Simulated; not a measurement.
# V6Pd2, PBE: a self-consistent calculation at fixed positions

Program: an electronic-structure code (development build), plane waves with its own PAW datasets. The cell matches entry 1538798 of the Crystallography Open Database, at 0.993 times its volume per atom.

## Input

Lengths are in Å, energies in eV and positions fractional. Keys for the starting density, mixing and convergence are left out.

```yaml
crystal:
  lattice:
    - [4.804776, 0.0, 0.0]
    - [0.0, 4.804776, 0.0]
    - [0.0, 0.0, 4.804776]
  atoms:
    - { symbol: V, position: [0.25, 0.0, 0.5] }
    - { symbol: V, position: [0.5, 0.75, 0.0] }
    - { symbol: V, position: [0.75, 0.0, 0.5] }
    - { symbol: V, position: [0.5, 0.25, 0.0] }
    - { symbol: V, position: [0.0, 0.5, 0.75] }
    - { symbol: V, position: [0.0, 0.5, 0.25] }
    - { symbol: Pd, position: [0.0, 0.0, 0.0] }
    - { symbol: Pd, position: [0.5, 0.5, 0.5] }
kpoints:
  mp_grid: { grid: [4, 4, 4], shift: [0.0, 0.0, 0.0] }
magnetization:
  spin_polarized: false
scf:
  occupations: { method: fermi_dirac, width: 0.0321 }
  lower_state_search: "off"
hamiltonian:
  pseudopotentials: { kind: paw }
  xc: pbe
basis:
  ecutwfc: 420
```

## Result

- Free energy: -31421.3149 eV per cell, -3927.6644 eV per atom (its zero depends on the PAW datasets)
- Energy extrapolated to zero smearing: -31421.2888 eV per cell
- Valence electrons: 114
- k-points at the start of the run: 10
- Spin: not polarised

Electrons near each atom are the smooth valence density's integral over a sphere (radii in Å: V 1.40, Pd 1.40). The spheres may overlap, only waves up to 11 Å⁻¹ are summed, and the values aren't ionic charges.

| Atom | Electrons |
|---|---|
| V 1 | 12.41 |
| V 2 | 12.41 |
| V 3 | 12.41 |
| V 4 | 12.41 |
| V 5 | 12.41 |
| V 6 | 12.41 |
| Pd 7 | 17.65 |
| Pd 8 | 17.65 |

Long-wave Fourier components of the smooth valence density, as its integral over the cell times exp(-iG·r), in electrons:

| h k l | d, Å | Re | Im |
|---|---|---|---|
| 0 1 1 | 3.397 | 7.20 | 0.00 |
| 0 1 -1 | 3.397 | 7.20 | 0.00 |
| 1 0 1 | 3.397 | 7.20 | 0.00 |
| 1 0 -1 | 3.397 | 7.20 | 0.00 |
| 1 1 0 | 3.397 | 7.20 | 0.00 |
| 1 -1 0 | 3.397 | 7.20 | 0.00 |
| 0 0 2 | 2.402 | 32.7 | 0.00 |
| 0 2 0 | 2.402 | 32.7 | 0.00 |
| 2 0 0 | 2.402 | 32.7 | 0.00 |
| 0 1 2 | 2.149 | 24.5 | 0.00 |
| 0 1 -2 | 2.149 | 24.5 | 0.00 |
| 0 2 1 | 2.149 | -24.5 | 0.00 |
| 0 2 -1 | 2.149 | -24.5 | 0.00 |
| 1 0 2 | 2.149 | -24.5 | 0.00 |

This state isn't known to be the ground state.
